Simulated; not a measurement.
# Cs4H4O4, r2SCAN: a self-consistent calculation at fixed positions

Program: an electronic-structure code (development build), plane waves with its own PAW datasets. The cell is a known structure type with other elements put in, then strained and with its atoms displaced. It was generated, and needn't be a real material.

## Input

Lengths are in Å, energies in eV and positions fractional. Keys for the starting density, mixing and convergence are left out.

```yaml
crystal:
  lattice:
    - [6.251656, 0.013386, 0.014656]
    - [0.008939, 4.173981, 0.037824]
    - [-2.827329, 0.063372, 7.670965]
  atoms:
    - { symbol: Cs, position: [0.752213, 0.24868, 0.061766] }
    - { symbol: Cs, position: [0.73258, 0.752041, 0.444805] }
    - { symbol: Cs, position: [0.237519, 0.739769, 0.941573] }
    - { symbol: Cs, position: [0.271008, 0.24422, 0.567016] }
    - { symbol: H, position: [0.297918, 0.129757, 0.229197] }
    - { symbol: H, position: [0.185212, 0.635178, 0.258435] }
    - { symbol: H, position: [0.68278, 0.854373, 0.76247] }
    - { symbol: H, position: [0.808857, 0.363653, 0.745851] }
    - { symbol: O, position: [0.439524, 0.275267, 0.204885] }
    - { symbol: O, position: [0.060203, 0.747867, 0.283073] }
    - { symbol: O, position: [0.559428, 0.732317, 0.794498] }
    - { symbol: O, position: [0.941447, 0.219347, 0.710646] }
kpoints:
  mp_grid: { grid: [3, 4, 3], shift: [0.5, 0.5, 0.0] }
magnetization:
  spin_polarized: false
scf:
  occupations: { method: fermi_dirac }
  lower_state_search: "off"
hamiltonian:
  pseudopotentials: { kind: paw }
  xc: r2scan
basis:
  ecutwfc: 500
```

## Result

- Free energy: -25086.2344 eV per cell, -2090.5195 eV per atom (its zero depends on the PAW datasets)
- Energy extrapolated to zero smearing: -25086.2344 eV per cell
- Valence electrons: 64
- k-points at the start of the run: 18
- Spin: not polarised

Electrons near each atom are the smooth valence density's integral over a sphere (radii in Å: Cs 1.40, H 0.66, O 0.95). The spheres may overlap, only waves up to 11 Å⁻¹ are summed, and the values aren't ionic charges.

| Atom | Electrons |
|---|---|
| Cs 1 | 6.75 |
| Cs 2 | 6.74 |
| Cs 3 | 6.75 |
| Cs 4 | 6.74 |
| H 5 | 0.73 |
| H 6 | 1.02 |
| H 7 | 0.93 |
| H 8 | 0.74 |
| O 9 | 5.69 |
| O 10 | 5.80 |
| O 11 | 5.78 |
| O 12 | 5.68 |

Long-wave Fourier components of the smooth valence density, as its integral over the cell times exp(-iG·r), in electrons:

| h k l | d, Å | Re | Im |
|---|---|---|---|
| 0 0 1 | 7.677 | 0.80 | 0.31 |
| 1 0 0 | 5.871 | -0.89 | -0.08 |
| 1 0 -1 | 5.705 | -1.83 | -0.18 |
| 0 1 0 | 4.173 | -0.53 | 0.18 |
| 1 0 1 | 4.041 | -6.56 | -0.40 |
| 1 0 -2 | 3.881 | -0.49 | 0.48 |
| 0 0 2 | 3.838 | -7.81 | -1.02 |
| 0 1 1 | 3.695 | -0.68 | 1.17 |
| 0 1 -1 | 3.639 | -1.04 | -1.09 |
| 1 1 0 | 3.418 | 1.41 | 0.90 |
| 1 -1 0 | 3.385 | 1.38 | 0.27 |
| 1 -1 -1 | 3.374 | 6.04 | -1.19 |
| 1 1 -1 | 3.363 | -6.16 | 0.28 |
| 2 0 -1 | 3.123 | 0.60 | -0.55 |

This state isn't known to be the ground state.
